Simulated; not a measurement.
# IO4Pt2Bi2, r2SCAN: a self-consistent calculation at fixed positions

Program: an electronic-structure code (development build), plane waves with its own PAW datasets. The cell is a crystal's, with a point defect. It was generated, and needn't be a real material.

## Input

Lengths are in Å, energies in eV and positions fractional. Keys for the starting density, mixing and convergence are left out.

```yaml
crystal:
  lattice:
    - [5.434157, -0.038436, 0.027357]
    - [2.761372, -6.436704, 0.133165]
    - [-0.026724, 0.101284, -5.512907]
  atoms:
    - { symbol: I, position: [0.252738, 0.494049, 0.29143] }
    - { symbol: O, position: [0.227248, 7.9e-05, 0.008738] }
    - { symbol: O, position: [0.755503, 0.953394, 0.500885] }
    - { symbol: O, position: [0.804102, 0.97371, 0.958279] }
    - { symbol: O, position: [0.21989, 0.011327, 0.467116] }
    - { symbol: Pt, position: [0.414951, 0.193059, 0.79339] }
    - { symbol: Pt, position: [0.62375, 0.818323, 0.272616] }
    - { symbol: Bi, position: [0.09831, 0.83166, 0.710208] }
    - { symbol: Bi, position: [0.97445, 0.150612, 0.251622] }
kpoints:
  mp_grid: { grid: [4, 3, 3], shift: [0.5, 0.5, 0.5] }
magnetization:
  spin_polarized: false
scf:
  occupations: { method: fermi_dirac }
  lower_state_search: "off"
hamiltonian:
  pseudopotentials: { kind: paw }
  xc: r2scan
basis:
  ecutwfc: 500
```

## Result

- Free energy: -59685.5732 eV per cell, -6631.7304 eV per atom (its zero depends on the PAW datasets)
- Energy extrapolated to zero smearing: -59685.4792 eV per cell
- Valence electrons: 107
- k-points at the start of the run: 18
- Spin: not polarised

Electrons near each atom are the smooth valence density's integral over a sphere (radii in Å: I 1.40, O 0.95, Pt 1.40, Bi 1.40). The spheres may overlap, only waves up to 11 Å⁻¹ are summed, and the values aren't ionic charges.

| Atom | Electrons |
|---|---|
| I 1 | 15.05 |
| O 2 | 5.79 |
| O 3 | 5.78 |
| O 4 | 5.67 |
| O 5 | 5.92 |
| Pt 6 | 16.59 |
| Pt 7 | 16.93 |
| Bi 8 | 13.03 |
| Bi 9 | 13.59 |

Long-wave Fourier components of the smooth valence density, as its integral over the cell times exp(-iG·r), in electrons:

| h k l | d, Å | Re | Im |
|---|---|---|---|
| 0 1 0 | 6.414 | 33.1 | 1.83 |
| 0 0 1 | 5.510 | -4.80 | -14.5 |
| 1 1 0 | 5.028 | -6.27 | 14.5 |
| 1 0 0 | 4.979 | 0.71 | -15.8 |
| 0 1 -1 | 4.258 | -4.13 | -18.0 |
| 0 1 1 | 4.105 | 9.37 | 2.55 |
| 1 1 -1 | 3.758 | 13.3 | -5.36 |
| 1 0 1 | 3.704 | 5.86 | -2.37 |
| 1 0 -1 | 3.684 | -10.5 | 3.96 |
| 1 1 1 | 3.672 | -14.8 | 2.87 |
| 1 2 0 | 3.383 | 1.24 | -12.3 |
| 1 -1 0 | 3.338 | 15.2 | 8.81 |
| 0 2 0 | 3.207 | 4.83 | 4.54 |
| 1 2 -1 | 2.929 | 50.4 | 0.34 |

This state isn't known to be the ground state.
